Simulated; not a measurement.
# Li4Cl4O8, PBE: a self-consistent calculation at fixed positions

Program: an electronic-structure code (development build), plane waves with its own PAW datasets. The cell matches entry 2014617 of the Crystallography Open Database, at 1.018 times its volume per atom.

## Input

Lengths are in Å, energies in eV and positions fractional. Keys for the starting density, mixing and convergence are left out.

```yaml
crystal:
  lattice:
    - [4.751245, 0.0, 0.0]
    - [0.0, 4.751245, 0.0]
    - [0.0, 0.0, 10.36112]
  atoms:
    - { symbol: Li, position: [0.25, 0.75, 0.25] }
    - { symbol: Li, position: [0.75, 0.25, 0.75] }
    - { symbol: Li, position: [0.75, 0.25, 0.25] }
    - { symbol: Li, position: [0.25, 0.75, 0.75] }
    - { symbol: Cl, position: [0.75, 0.75, 0.0696] }
    - { symbol: Cl, position: [0.75, 0.75, 0.5696] }
    - { symbol: Cl, position: [0.25, 0.25, 0.4304] }
    - { symbol: Cl, position: [0.25, 0.25, 0.9304] }
    - { symbol: O, position: [0.5565, 0.5565, 0.1575] }
    - { symbol: O, position: [0.9435, 0.5565, 0.6575] }
    - { symbol: O, position: [0.9435, 0.9435, 0.1575] }
    - { symbol: O, position: [0.5565, 0.9435, 0.6575] }
    - { symbol: O, position: [0.0565, 0.4435, 0.3425] }
    - { symbol: O, position: [0.4435, 0.4435, 0.8425] }
    - { symbol: O, position: [0.4435, 0.0565, 0.3425] }
    - { symbol: O, position: [0.0565, 0.0565, 0.8425] }
kpoints:
  mp_grid: { grid: [4, 4, 2], shift: [0.0, 0.0, 0.5] }
magnetization:
  spin_polarized: false
scf:
  occupations: { method: fermi_dirac }
  lower_state_search: "off"
hamiltonian:
  pseudopotentials: { kind: paw }
  xc: pbe
basis:
  ecutwfc: 420
```

## Result

- Free energy: -9668.2160 eV per cell, -604.2635 eV per atom (its zero depends on the PAW datasets)
- Energy extrapolated to zero smearing: -9668.2160 eV per cell
- Valence electrons: 88
- k-points at the start of the run: 6
- Spin: not polarised

Electrons near each atom are the smooth valence density's integral over a sphere (radii in Å: Li 1.40, Cl 1.28, O 0.95). The spheres may overlap, only waves up to 11 Å⁻¹ are summed, and the values aren't ionic charges.

| Atom | Electrons |
|---|---|
| Li 1 | 3.53 |
| Li 2 | 3.53 |
| Li 3 | 3.53 |
| Li 4 | 3.53 |
| Cl 5 | 7.26 |
| Cl 6 | 7.26 |
| Cl 7 | 7.26 |
| Cl 8 | 7.26 |
| O 9 | 5.77 |
| O 10 | 5.77 |
| O 11 | 5.77 |
| O 12 | 5.77 |
| O 13 | 5.77 |
| O 14 | 5.77 |
| O 15 | 5.77 |
| O 16 | 5.77 |

Long-wave Fourier components of the smooth valence density, as its integral over the cell times exp(-iG·r), in electrons:

| h k l | d, Å | Re | Im |
|---|---|---|---|
| 0 0 2 | 5.181 | -13.2 | 0.00 |
| 0 1 2 | 3.502 | 24.2 | 0.00 |
| 0 1 -2 | 3.502 | -24.2 | 0.00 |
| 1 0 2 | 3.502 | 24.2 | 0.00 |
| 1 0 -2 | 3.502 | -24.2 | 0.00 |
| 1 1 0 | 3.360 | -11.4 | 0.00 |
| 1 -1 0 | 3.360 | 11.4 | 0.00 |
| 1 1 1 | 3.196 | 17.6 | 0.00 |
| 1 1 -1 | 3.196 | 17.6 | 0.00 |
| 1 -1 1 | 3.196 | 17.6 | 0.00 |
| 1 -1 -1 | 3.196 | 17.6 | 0.00 |
| 1 1 2 | 2.819 | -13.5 | 0.00 |
| 1 1 -2 | 2.819 | -13.5 | 0.00 |
| 1 -1 2 | 2.819 | 13.5 | 0.00 |

This state isn't known to be the ground state.
